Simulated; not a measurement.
# Sc2Al2O2C2, PBE: a self-consistent calculation at fixed positions

Program: an electronic-structure code (development build), plane waves with its own PAW datasets. The cell is strained, with displaced atoms. It was generated, and needn't be a real material.

## Input

Lengths are in Å, energies in eV and positions fractional. Keys for the starting density, mixing and convergence are left out.

```yaml
crystal:
  lattice:
    - [1.607753, 2.790947, -0.023643]
    - [-1.621574, 2.798927, -0.021205]
    - [-0.002902, -1.943028, 9.88584]
  atoms:
    - { symbol: Sc, position: [0.012492, 0.992916, 0.006018] }
    - { symbol: Sc, position: [0.496315, 0.475029, 0.496218] }
    - { symbol: Al, position: [0.771978, 0.727437, 0.22595] }
    - { symbol: Al, position: [0.277657, 0.257093, 0.7814] }
    - { symbol: O, position: [0.194273, 0.235871, 0.598176] }
    - { symbol: O, position: [0.812198, 0.802704, 0.408061] }
    - { symbol: C, position: [0.636023, 0.638821, 0.856604] }
    - { symbol: C, position: [0.366413, 0.414765, 0.146956] }
kpoints:
  mp_grid: { grid: [6, 6, 2], shift: [0.5, 0.5, 0.5] }
magnetization:
  spin_polarized: false
scf:
  occupations: { method: fermi_dirac }
  lower_state_search: "off"
hamiltonian:
  pseudopotentials: { kind: paw }
  xc: pbe
basis:
  ecutwfc: 420
```

## Result

- Free energy: -6991.4021 eV per cell, -873.9253 eV per atom (its zero depends on the PAW datasets)
- Energy extrapolated to zero smearing: -6991.3999 eV per cell
- Valence electrons: 48
- k-points at the start of the run: 36
- Spin: not polarised

Electrons near each atom are the smooth valence density's integral over a sphere (radii in Å: Sc 1.40, Al 1.40, O 0.95, C 1.06). The spheres may overlap, only waves up to 11 Å⁻¹ are summed, and the values aren't ionic charges.

| Atom | Electrons |
|---|---|
| Sc 1 | 9.96 |
| Sc 2 | 10.27 |
| Al 3 | 3.31 |
| Al 4 | 3.26 |
| O 5 | 5.83 |
| O 6 | 5.88 |
| C 7 | 3.98 |
| C 8 | 3.99 |

Long-wave Fourier components of the smooth valence density, as its integral over the cell times exp(-iG·r), in electrons:

| h k l | d, Å | Re | Im |
|---|---|---|---|
| 0 0 1 | 9.870 | -3.95 | -0.49 |
| 0 0 2 | 4.935 | 16.4 | -0.24 |
| 0 0 3 | 3.290 | -3.90 | -1.12 |
| 0 1 0 | 2.788 | -1.73 | -0.24 |
| 1 1 -1 | 2.787 | -0.26 | -0.69 |
| 1 0 0 | 2.775 | 0.04 | -0.65 |
| 0 1 -1 | 2.757 | 5.07 | 1.82 |
| 1 0 -1 | 2.747 | 4.91 | -0.15 |
| 1 1 0 | 2.738 | 3.97 | 1.92 |
| 1 1 -2 | 2.628 | 9.21 | 1.42 |
| 0 1 1 | 2.615 | 10.6 | 1.38 |
| 1 0 1 | 2.603 | 9.15 | -0.48 |
| 0 1 -2 | 2.539 | 11.1 | -1.14 |
| 1 0 -2 | 2.533 | 11.6 | 0.37 |

This state isn't known to be the ground state.
